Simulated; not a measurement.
# NaO3Fe2, PBE +U: a self-consistent calculation at fixed positions

Program: an electronic-structure code (development build), plane waves with its own PAW datasets. The cell matches entry 1529899 of the Crystallography Open Database, at 1.013 times its volume per atom.

## Input

Lengths are in Å, energies in eV and positions fractional. Keys for the starting density, mixing and convergence are left out.

```yaml
crystal:
  lattice:
    - [3.06023743, 0.0, 0.0]
    - [-1.53011872, 2.65024396, 0.0]
    - [0.0, 0.0, 7.81179086]
  atoms:
    - { symbol: Na, position: [0.0, 0.0, 0.5] }
    - { symbol: O, position: [0.33333, 0.66667, 0.665] }
    - { symbol: O, position: [0.66667, 0.33333, 0.335] }
    - { symbol: O, position: [0.0, 0.0, 0.0] }
    - { symbol: Fe, position: [0.33333, 0.66667, 0.1647] }
    - { symbol: Fe, position: [0.66667, 0.33333, 0.8353] }
kpoints:
  mp_grid: { grid: [7, 7, 3], shift: [0.0, 0.0, 0.0] }
magnetization:
  spin_polarized: true
scf:
  occupations: { method: cold, width: 0.2948 }
hamiltonian:
  pseudopotentials: { kind: paw }
  xc: pbe
  hubbard:
    projectors: all-electron-ortho-atomic
    sites: [{ species: Fe, l: d, u_eff: 6.31 }]
basis:
  ecutwfc: 420
```

## Result

- Free energy: -12144.2926 eV per cell, -2024.0488 eV per atom (its zero depends on the PAW datasets)
- Energy extrapolated to zero smearing: -12144.2868 eV per cell
- Valence electrons: 59
- k-points at the start of the run: 74 (the crystal's symmetry wasn't imposed)
- Spin: collinear
- Total spin moment of the cell: about 7.0 μB

Electrons near each atom are the smooth valence density's integral over a sphere (radii in Å: Na 1.40, O 0.95, Fe 1.40). The spheres may overlap, only waves up to 11 Å⁻¹ are summed, and the values aren't ionic charges. The spin moments are the program's own, from other spheres that don't overlap.

| Atom | Electrons | Spin moment, μB |
|---|---|---|
| Na 1 | 8.92 | 0.00 |
| O 2 | 5.59 | -0.26 |
| O 3 | 5.59 | -0.26 |
| O 4 | 5.69 | 0.01 |
| Fe 5 | 15.25 | 3.45 |
| Fe 6 | 15.25 | 3.45 |

Long-wave Fourier components of the smooth valence density, as its integral over the cell times exp(-iG·r), in electrons:

| h k l | d, Å | Re | Im |
|---|---|---|---|
| 0 0 1 | 7.812 | 6.64 | 0.00 |
| 0 0 2 | 3.906 | -4.67 | 0.00 |
| 0 1 0 | 2.650 | -4.13 | 0.02 |
| 1 -1 0 | 2.650 | -4.10 | 0.00 |
| 1 0 0 | 2.650 | -4.13 | 0.02 |
| 0 0 3 | 2.604 | -15.0 | 0.00 |
| 0 1 1 | 2.510 | 3.77 | -0.04 |
| 0 1 -1 | 2.510 | -14.7 | 0.00 |
| 1 -1 1 | 2.510 | 3.78 | 0.00 |
| 1 -1 -1 | 2.510 | -14.6 | 0.00 |
| 1 0 1 | 2.510 | -14.7 | 0.00 |
| 1 0 -1 | 2.510 | 3.77 | -0.04 |
| 0 1 2 | 2.193 | 34.1 | 0.00 |
| 0 1 -2 | 2.193 | -4.00 | -0.14 |

This state isn't known to be the ground state.
